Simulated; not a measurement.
# La2NiO3, PBE with spin-orbit coupling: a self-consistent calculation at fixed positions

Program: an electronic-structure code (development build), plane waves with its own PAW datasets. The cell is a known structure type with other elements put in, at an estimated volume. It was generated, and needn't be a real material.

## Input

Lengths are in Å, energies in eV and positions fractional. Keys for the starting density, mixing and convergence are left out.

```yaml
crystal:
  lattice:
    - [0.0, 0.0, 3.39885928]
    - [0.0, -3.9411742, 0.0]
    - [6.38211656, 1.9705871, -1.69942964]
  atoms:
    - { symbol: La, position: [0.65, 0.15, 0.3] }
    - { symbol: La, position: [0.35, 0.85, 0.7] }
    - { symbol: Ni, position: [0.0, 0.5, 0.0], spin: 2, spin_axis: [0.92599, 0.28591, -0.24657] }
    - { symbol: O, position: [0.84, 0.34, 0.68] }
    - { symbol: O, position: [0.16, 0.66, 0.32] }
    - { symbol: O, position: [0.0, 0.0, 0.0] }
kpoints:
  mp_grid: { grid: [6, 5, 3], shift: [0.5, 0.0, 0.5] }
magnetization:
  noncollinear: true
  spin_orbit: true
scf:
  occupations: { method: fermi_dirac }
hamiltonian:
  pseudopotentials: { kind: paw_fr }
  xc: pbe
basis:
  ecutwfc: 420
```

## Result

- Free energy: -20059.9583 eV per cell, -3343.3264 eV per atom (its zero depends on the PAW datasets)
- Energy extrapolated to zero smearing: -20059.9291 eV per cell
- Valence electrons: 58
- k-points at the start of the run: 45
- Spin: spinor wavefunctions
- Total spin moment of the cell: about (0.8, 0.2, -0.1) μB

Electrons near each atom are the smooth valence density's integral over a sphere (radii in Å: La 1.40, Ni 1.38, O 0.95). The spheres may overlap, only waves up to 11 Å⁻¹ are summed, and the values aren't ionic charges. The spin moments are the program's own, under a smooth weight round each atom that overlaps its neighbours', so an atom can show some of a neighbour's spin and they needn't add up to the total.

| Atom | Electrons | Spin moment (x, y, z), μB |
|---|---|---|
| La 1 | 8.32 | 0.00, 0.00, 0.00 |
| La 2 | 8.32 | 0.00, 0.00, 0.00 |
| Ni 3 | 17.94 | 0.71, 0.19, -0.07 |
| O 4 | 5.66 | 0.07, 0.02, -0.01 |
| O 5 | 5.66 | 0.07, 0.02, -0.01 |
| O 6 | 5.71 | 0.10, 0.03, -0.01 |

Long-wave Fourier components of the smooth valence density, as its integral over the cell times exp(-iG·r), in electrons:

| h k l | d, Å | Re | Im |
|---|---|---|---|
| 0 0 1 | 6.382 | 12.4 | 0.00 |
| 0 1 0 | 3.766 | -8.72 | 0.00 |
| 0 1 -1 | 3.766 | -8.72 | 0.00 |
| 1 0 0 | 3.284 | 18.4 | 0.00 |
| 1 0 -1 | 3.284 | 18.4 | 0.00 |
| 0 0 2 | 3.191 | 5.50 | 0.00 |
| 0 1 1 | 2.891 | -7.52 | 0.00 |
| 0 1 -2 | 2.891 | -7.52 | 0.00 |
| 1 0 1 | 2.656 | 14.7 | 0.00 |
| 1 0 -2 | 2.656 | 14.7 | 0.00 |
| 1 1 -1 | 2.574 | -22.5 | 0.00 |
| 1 -1 0 | 2.574 | -22.5 | 0.00 |
| 1 1 0 | 2.387 | -3.39 | 0.00 |
| 1 1 -2 | 2.387 | -3.39 | 0.00 |

This state isn't known to be the ground state.
